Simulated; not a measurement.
# P4Cr2, a composed functional: a self-consistent calculation at fixed positions

Program: an electronic-structure code (development build), plane waves with its own PAW datasets. The cell is strained, with displaced atoms. It was generated, and needn't be a real material.

## Input

Lengths are in Å, energies in eV and positions fractional. Keys for the starting density, mixing and convergence are left out.

```yaml
crystal:
  lattice:
    - [0.010634, 3.076298, 0.051293]
    - [4.058573, -1.523756, -0.009786]
    - [-0.626684, 1.431522, -6.313778]
  atoms:
    - { symbol: P, position: [0.598086, 0.808535, 0.602529] }
    - { symbol: P, position: [0.399618, 0.200274, 0.402396] }
    - { symbol: P, position: [0.151804, 0.257225, 0.97332] }
    - { symbol: P, position: [0.873941, 0.74195, 0.022759] }
    - { symbol: Cr, position: [0.849155, 0.39124, 0.704521], spin: 3.0 }
    - { symbol: Cr, position: [0.151232, 0.605672, 0.294063], spin: 3.0 }
kpoints:
  mp_grid: { grid: [4, 3, 2], shift: [0, 0, 0] }
magnetization:
  spin_polarized: true
scf:
  occupations: { method: fermi_dirac }
hamiltonian:
  pseudopotentials: { kind: paw }
  xc: { exchange: pbesol, correlation: pbesol, exx: { coeff: 0.076 } }
basis:
  ecutwfc: 420
```

## Result

The hybrid ran on the mesh above. Its free energy and density were then corrected to a 6×5×3 mesh, by adding the change that a PBEsol run showed between the two meshes.

- Free energy: -9671.5682 eV per cell, -1611.9280 eV per atom (its zero depends on the PAW datasets)
- Valence electrons: 48
- k-points at the start of the run: 14
- Spin: collinear, with every site's spin moment under 0.01 μB

Electrons near each atom are the smooth valence density's integral over a sphere (radii in Å: P 1.39, Cr 1.40). The spheres may overlap, only waves up to 11 Å⁻¹ are summed, and the values aren't ionic charges.

| Atom | Electrons |
|---|---|
| P 1 | 4.76 |
| P 2 | 4.78 |
| P 3 | 4.98 |
| P 4 | 4.98 |
| Cr 5 | 14.03 |
| Cr 6 | 13.97 |

Long-wave Fourier components of the smooth valence density, as the integral over the cell of the density times exp(-iG·r), in electrons:

| h k l | d, Å | Re | Im |
|---|---|---|---|
| 0 0 1 | 6.334 | -5.61 | 0.16 |
| 0 1 0 | 4.042 | -15.7 | -0.23 |
| 0 1 -1 | 3.579 | -7.60 | -0.04 |
| 0 1 1 | 3.259 | 13.2 | 0.38 |
| 0 0 2 | 3.167 | -11.7 | -0.09 |
| 1 0 0 | 2.848 | 10.1 | -0.19 |
| 1 -1 1 | 2.803 | 9.03 | -0.24 |
| 1 -1 0 | 2.796 | -14.3 | 0.04 |
| 1 0 1 | 2.766 | -13.7 | -0.21 |
| 0 1 -2 | 2.628 | 14.1 | 0.03 |
| 1 0 -1 | 2.457 | 13.1 | -0.11 |
| 1 -1 2 | 2.380 | 13.1 | -0.06 |
| 0 1 2 | 2.377 | 7.34 | 0.01 |
| 1 -1 -1 | 2.368 | 2.04 | -0.11 |

This state isn't known to be the ground state.
